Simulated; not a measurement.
# F6CaPb, LDA with spin-orbit coupling: a self-consistent calculation at fixed positions

Program: an electronic-structure code (development build), plane waves with its own PAW datasets. The cell is a known structure type with other elements put in, at an estimated volume, with no exact symmetry. It was generated, and needn't be a real material.

## Input

Lengths are in Å, energies in eV and positions fractional. Keys for the starting density, mixing and convergence are left out.

```yaml
crystal:
  lattice:
    - [-0.06940396, 4.29588938, 4.23421174]
    - [4.3375555, -0.12682719, 4.29163498]
    - [4.24156053, 4.25731764, -0.03083121]
  atoms:
    - { symbol: F, position: [0.751743, 0.22722, 0.245742] }
    - { symbol: F, position: [0.256984, 0.766298, 0.235732] }
    - { symbol: F, position: [0.256863, 0.760478, 0.742985] }
    - { symbol: F, position: [0.760698, 0.242623, 0.77669] }
    - { symbol: F, position: [0.283858, 0.257398, 0.741338] }
    - { symbol: F, position: [0.751917, 0.76903, 0.251861] }
    - { symbol: Ca, position: [0.512304, 0.49386, 0.504031] }
    - { symbol: Pb, position: [0.003971, 0.028052, 0.980526] }
kpoints:
  mp_grid: { grid: [4, 4, 4], shift: [0.5, 0.5, 0.0] }
magnetization:
  noncollinear: true
  spin_orbit: true
scf:
  occupations: { method: fermi_dirac, width: 0.1122 }
hamiltonian:
  pseudopotentials: { kind: paw_fr }
  xc: lda
basis:
  ecutwfc: 420
```

## Result

- Free energy: -18177.7348 eV per cell, -2272.2168 eV per atom (its zero depends on the PAW datasets)
- Energy extrapolated to zero smearing: -18177.7348 eV per cell
- Valence electrons: 66
- k-points at the start of the run: 32
- Spin: spinor wavefunctions, with every site's spin moment under 0.01 μB

Electrons near each atom are the smooth valence density's integral over a sphere (radii in Å: F 0.96, Ca 1.40, Pb 1.40). The spheres may overlap, only waves up to 11 Å⁻¹ are summed, and the values aren't ionic charges.

| Atom | Electrons |
|---|---|
| F 1 | 6.69 |
| F 2 | 6.62 |
| F 3 | 6.64 |
| F 4 | 6.72 |
| F 5 | 6.68 |
| F 6 | 6.65 |
| Ca 7 | 8.77 |
| Pb 8 | 12.15 |

Long-wave Fourier components of the smooth valence density, as its integral over the cell times exp(-iG·r), in electrons:

| h k l | d, Å | Re | Im |
|---|---|---|---|
| 0 1 0 | 5.088 | 5.54 | -2.01 |
| 1 0 0 | 4.999 | 1.47 | 0.42 |
| 0 0 1 | 4.941 | 3.86 | 1.30 |
| 1 1 1 | 4.894 | 4.68 | -0.30 |
| 1 0 1 | 4.337 | 29.4 | 0.34 |
| 0 1 1 | 4.322 | 29.3 | -2.98 |
| 1 1 0 | 4.278 | 29.0 | -0.62 |
| 1 -1 0 | 3.121 | 2.13 | 1.18 |
| 0 1 -1 | 3.077 | 2.01 | -0.78 |
| 1 2 1 | 3.049 | 2.37 | -1.80 |
| 1 0 -1 | 3.032 | 2.09 | 0.57 |
| 2 1 1 | 3.015 | 2.60 | 3.67 |
| 1 1 2 | 3.005 | 2.38 | -1.02 |
| 1 -1 1 | 2.655 | 1.09 | 2.61 |

This state isn't known to be the ground state.
